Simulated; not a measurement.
# Rb2O6C2H2In, a composed functional: a self-consistent calculation at fixed positions

Program: an electronic-structure code (development build), plane waves with its own PAW datasets. The cell is a crystal's, with a point defect. It was generated, and needn't be a real material.

## Input

Lengths are in Å, energies in eV and positions fractional. Keys for the starting density, mixing and convergence are left out.

```yaml
crystal:
  lattice:
    - [-0.311279, 6.238018, 0.037847]
    - [7.884691, 3.104882, 0.006488]
    - [1.046737, -0.025692, -4.125085]
  atoms:
    - { symbol: Rb, position: [0.319559, 0.320849, 0.709796] }
    - { symbol: Rb, position: [0.676629, 0.680992, 0.295148] }
    - { symbol: O, position: [0.791166, 0.378079, 0.89712] }
    - { symbol: O, position: [0.192773, 0.629204, 0.103211] }
    - { symbol: O, position: [0.721463, 0.144605, 0.277583] }
    - { symbol: O, position: [0.283583, 0.85264, 0.731383] }
    - { symbol: O, position: [0.103722, 0.154212, 0.250035] }
    - { symbol: O, position: [0.902039, 0.84558, 0.734322] }
    - { symbol: C, position: [0.878008, 0.231765, 0.144343] }
    - { symbol: C, position: [0.121345, 0.776719, 0.855423] }
    - { symbol: H, position: [0.806515, 0.042881, 0.456396] }
    - { symbol: H, position: [0.190253, 0.957709, 0.548472] }
    - { symbol: In, position: [0.041678, 0.926632, 0.247756] }
kpoints:
  mp_grid: { grid: [3, 3, 5], shift: [0.0, 0.0, 0.5] }
magnetization:
  spin_polarized: false
scf:
  occupations: { method: fermi_dirac }
  lower_state_search: "off"
hamiltonian:
  pseudopotentials: { kind: paw }
  xc: { exchange: b88, correlation: pbe }
total_charge: 2
basis:
  ecutwfc: 420
```

## Result

- Free energy: -16129.5810 eV per cell, -1240.7370 eV per atom (its zero depends on the PAW datasets)
- Energy extrapolated to zero smearing: -16129.5561 eV per cell
- Valence electrons: 75
- k-points at the start of the run: 23
- Spin: not polarised

Electrons near each atom are the smooth valence density's integral over a sphere (radii in Å: Rb 1.40, O 0.95, C 1.06, H 0.66, In 1.40). The spheres may overlap, only waves up to 11 Å⁻¹ are summed, and the values aren't ionic charges.

| Atom | Electrons |
|---|---|
| Rb 1 | 7.41 |
| Rb 2 | 7.42 |
| O 3 | 5.68 |
| O 4 | 5.69 |
| O 5 | 5.88 |
| O 6 | 5.88 |
| O 7 | 5.80 |
| O 8 | 5.81 |
| C 9 | 4.84 |
| C 10 | 5.09 |
| H 11 | 1.03 |
| H 12 | 0.98 |
| In 13 | 11.73 |

Long-wave Fourier components of the smooth valence density, as its integral over the cell times exp(-iG·r), in electrons:

| h k l | d, Å | Re | Im |
|---|---|---|---|
| 0 1 0 | 7.782 | 11.6 | 5.35 |
| 1 0 0 | 5.886 | 19.7 | -2.80 |
| 1 1 0 | 5.698 | 19.7 | 2.06 |
| 0 0 1 | 4.123 | 5.50 | -9.22 |
| 1 -1 0 | 4.084 | 6.84 | -6.71 |
| 0 1 1 | 4.084 | -8.49 | -8.59 |
| 1 2 0 | 3.899 | 8.05 | 5.84 |
| 0 2 0 | 3.891 | -11.7 | 7.49 |
| 1 0 -1 | 3.556 | -2.23 | 7.92 |
| 1 1 1 | 3.474 | 0.98 | -8.47 |
| 0 1 -1 | 3.320 | -3.32 | 7.29 |
| 0 2 1 | 3.259 | -26.2 | -4.50 |
| 1 -1 -1 | 3.248 | -17.4 | 5.22 |
| 1 0 1 | 3.223 | 11.4 | -8.49 |

This state isn't known to be the ground state.
